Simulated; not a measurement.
# SC3H4, PBE: a self-consistent calculation at fixed positions

Program: an electronic-structure code (development build), plane waves with its own PAW datasets. The system is an isolated atom, molecule or cluster in a periodic box.

## Input

Lengths are in Å, energies in eV and positions fractional. Keys for the starting density, mixing and convergence are left out.

```yaml
crystal:
  lattice:
    - [9.687178, 0.0, 0.0]
    - [0.0, 12.134097, 0.0]
    - [0.0, 0.0, 10.276735]
  atoms:
    - { symbol: S, position: [0.418159161, 0.676860335, 0.391487526] }
    - { symbol: C, position: [0.505930401, 0.60098372, 0.477955452] }
    - { symbol: C, position: [0.524087698, 0.48732513, 0.46115754] }
    - { symbol: C, position: [0.471896447, 0.406026118, 0.540051055] }
    - { symbol: H, position: [0.549207283, 0.641417724, 0.562323796] }
    - { symbol: H, position: [0.595237338, 0.458374138, 0.381542193] }
    - { symbol: H, position: [0.404762662, 0.436812121, 0.618457807] }
    - { symbol: H, position: [0.48565842, 0.323139665, 0.520735512] }
kpoints:
  mp_grid: { grid: [1, 1, 1], shift: [0.0, 0.0, 0.0] }
magnetization:
  spin_polarized: false
scf:
  occupations: { method: fermi_dirac }
  lower_state_search: "off"
hamiltonian:
  pseudopotentials: { kind: paw }
  xc: pbe
basis:
  ecutwfc: 420
```

## Result

- Free energy: -1716.4963 eV per cell, -214.5620 eV per atom (its zero depends on the PAW datasets)
- Energy extrapolated to zero smearing: -1716.4962 eV per cell
- Valence electrons: 22
- k-points at the start of the run: 1
- Spin: not polarised

Electrons near each atom are the smooth valence density's integral over a sphere (radii in Å: S 1.32, C 1.06, H 0.66). The spheres may overlap, only waves up to 11 Å⁻¹ are summed, and the values aren't ionic charges.

| Atom | Electrons |
|---|---|
| S 1 | 5.79 |
| C 2 | 4.71 |
| C 3 | 4.66 |
| C 4 | 4.53 |
| H 5 | 0.89 |
| H 6 | 0.82 |
| H 7 | 0.86 |
| H 8 | 0.94 |

Long-wave Fourier components of the smooth valence density, as its integral over the cell times exp(-iG·r), in electrons:

| h k l | d, Å | Re | Im |
|---|---|---|---|
| 0 1 0 | 12.134 | -15.5 | 4.26 |
| 0 0 1 | 10.277 | -18.7 | -3.61 |
| 1 0 0 | 9.687 | -19.5 | -2.58 |
| 0 1 1 | 7.842 | 17.2 | -1.19 |
| 0 1 -1 | 7.842 | 9.76 | -4.82 |
| 1 1 0 | 7.571 | 15.6 | -2.47 |
| 1 -1 0 | 7.571 | 12.3 | 4.30 |
| 1 0 1 | 7.049 | 15.9 | 4.70 |
| 1 0 -1 | 7.049 | 17.6 | -1.11 |
| 1 1 1 | 6.095 | -16.4 | -1.41 |
| 1 1 -1 | 6.095 | -10.1 | 5.03 |
| 1 -1 1 | 6.095 | -8.18 | -2.74 |
| 1 -1 -1 | 6.095 | -14.2 | -3.21 |
| 0 2 0 | 6.067 | 3.54 | -2.42 |

This state isn't known to be the ground state.
